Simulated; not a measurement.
# AuCo5, PBE: a self-consistent calculation at fixed positions

Program: an electronic-structure code (development build), plane waves with its own PAW datasets. The cell is a known structure type with other elements put in, then strained and with its atoms displaced. It was generated, and needn't be a real material.

## Input

Lengths are in Å, energies in eV and positions fractional. Keys for the starting density, mixing and convergence are left out.

```yaml
crystal:
  lattice:
    - [4.790057, 0.025093, -0.009978]
    - [-2.373298, 4.09427, -0.003301]
    - [-0.008313, -0.007975, 3.84121]
  atoms:
    - { symbol: Au, position: [0.99411, 0.97333, 0.018602] }
    - { symbol: Co, position: [0.480381, 0.954931, 0.45008] }
    - { symbol: Co, position: [0.397581, 0.399261, 0.50112] }
    - { symbol: Co, position: [0.963068, 0.479905, 0.52583] }
    - { symbol: Co, position: [0.325824, 0.701861, 0.016777] }
    - { symbol: Co, position: [0.664273, 0.324075, 0.970668] }
kpoints:
  mp_grid: { grid: [4, 5, 5], shift: [0.0, 0.5, 0.5] }
magnetization:
  spin_polarized: false
scf:
  occupations: { method: fermi_dirac }
  lower_state_search: "off"
hamiltonian:
  pseudopotentials: { kind: paw }
  xc: pbe
basis:
  ecutwfc: 420
```

## Result

- Free energy: -38776.1659 eV per cell, -6462.6943 eV per atom (its zero depends on the PAW datasets)
- Energy extrapolated to zero smearing: -38775.9185 eV per cell
- Valence electrons: 104
- k-points at the start of the run: 51
- Spin: not polarised

Electrons near each atom are the smooth valence density's integral over a sphere (radii in Å: Au 1.40, Co 1.39). The spheres may overlap, only waves up to 11 Å⁻¹ are summed, and the values aren't ionic charges.

| Atom | Electrons |
|---|---|
| Au 1 | 17.84 |
| Co 2 | 17.37 |
| Co 3 | 16.93 |
| Co 4 | 17.08 |
| Co 5 | 17.34 |
| Co 6 | 17.06 |

Long-wave Fourier components of the smooth valence density, as its integral over the cell times exp(-iG·r), in electrons:

| h k l | d, Å | Re | Im |
|---|---|---|---|
| 1 0 0 | 4.157 | -11.1 | -6.97 |
| 1 -1 0 | 4.119 | -17.5 | -3.00 |
| 0 1 0 | 4.107 | -8.36 | -2.96 |
| 0 0 1 | 3.841 | 0.41 | -2.49 |
| 1 0 -1 | 2.829 | 12.7 | 2.14 |
| 1 0 1 | 2.813 | 4.88 | 9.60 |
| 1 -1 -1 | 2.811 | 3.56 | -4.01 |
| 0 1 -1 | 2.811 | 7.60 | 15.7 |
| 1 -1 1 | 2.807 | 10.4 | -3.44 |
| 0 1 1 | 2.800 | 17.1 | 0.64 |
| 2 -1 0 | 2.395 | 22.5 | -8.43 |
| 1 1 0 | 2.388 | 13.6 | 3.03 |
| 1 -2 0 | 2.366 | 21.3 | 12.1 |
| 2 0 0 | 2.078 | 18.2 | 16.2 |

This state isn't known to be the ground state.
